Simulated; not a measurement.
# Te2AgSb, PBE: a self-consistent calculation at fixed positions

Program: an electronic-structure code (development build), plane waves with its own PAW datasets. The cell is strained, with displaced atoms. It was generated, and needn't be a real material.

## Input

Lengths are in Å, energies in eV and positions fractional. Keys for the starting density, mixing and convergence are left out.

```yaml
crystal:
  lattice:
    - [4.375551, 0.035265, 0.050026]
    - [-2.157235, 3.740888, -0.010098]
    - [-2.095901, 1.263333, 7.00578]
  atoms:
    - { symbol: Te, position: [0.265454, 0.81822, 0.692983] }
    - { symbol: Te, position: [0.869354, 0.338814, 0.270416] }
    - { symbol: Ag, position: [0.544285, 0.504561, 0.508519] }
    - { symbol: Sb, position: [0.953733, 0.983256, 0.001875] }
kpoints:
  mp_grid: { grid: [5, 5, 3], shift: [0.0, 0.0, 0.0] }
magnetization:
  spin_polarized: false
scf:
  occupations: { method: methfessel_paxton, width: 0.0514 }
  lower_state_search: "off"
hamiltonian:
  pseudopotentials: { kind: paw }
  xc: pbe
basis:
  ecutwfc: 420
```

## Result

- Free energy: -28034.8101 eV per cell, -7008.7025 eV per atom (its zero depends on the PAW datasets)
- Energy extrapolated to zero smearing: -28034.8100 eV per cell
- Valence electrons: 66
- k-points at the start of the run: 38
- Spin: not polarised

Electrons near each atom are the smooth valence density's integral over a sphere (radii in Å: Te 1.40, Ag 1.40, Sb 1.40). The spheres may overlap, only waves up to 11 Å⁻¹ are summed, and the values aren't ionic charges.

| Atom | Electrons |
|---|---|
| Te 1 | 14.07 |
| Te 2 | 14.07 |
| Ag 3 | 18.06 |
| Sb 4 | 12.89 |

Long-wave Fourier components of the smooth valence density, as the integral over the cell of the density times exp(-iG·r), in electrons:

| h k l | d, Å | Re | Im |
|---|---|---|---|
| 0 0 1 | 7.024 | -11.0 | 0.02 |
| 1 0 0 | 3.762 | 2.44 | 3.93 |
| 0 1 0 | 3.695 | -5.42 | 2.10 |
| 1 -1 -1 | 3.686 | -4.42 | 4.80 |
| 1 -1 0 | 3.555 | 2.79 | -3.08 |
| 1 0 -1 | 3.554 | 4.94 | 10.7 |
| 0 1 1 | 3.548 | 4.99 | 7.31 |
| 0 0 2 | 3.512 | 5.45 | -6.02 |
| 1 0 1 | 3.121 | 36.6 | -6.67 |
| 0 1 -1 | 3.048 | 36.9 | -9.30 |
| 1 -1 -2 | 3.035 | 39.5 | -2.91 |
| 1 -1 1 | 2.826 | 5.18 | 6.67 |
| 0 1 2 | 2.816 | 5.34 | -0.11 |
| 1 0 -2 | 2.792 | -1.72 | 2.89 |

This state isn't known to be the ground state.
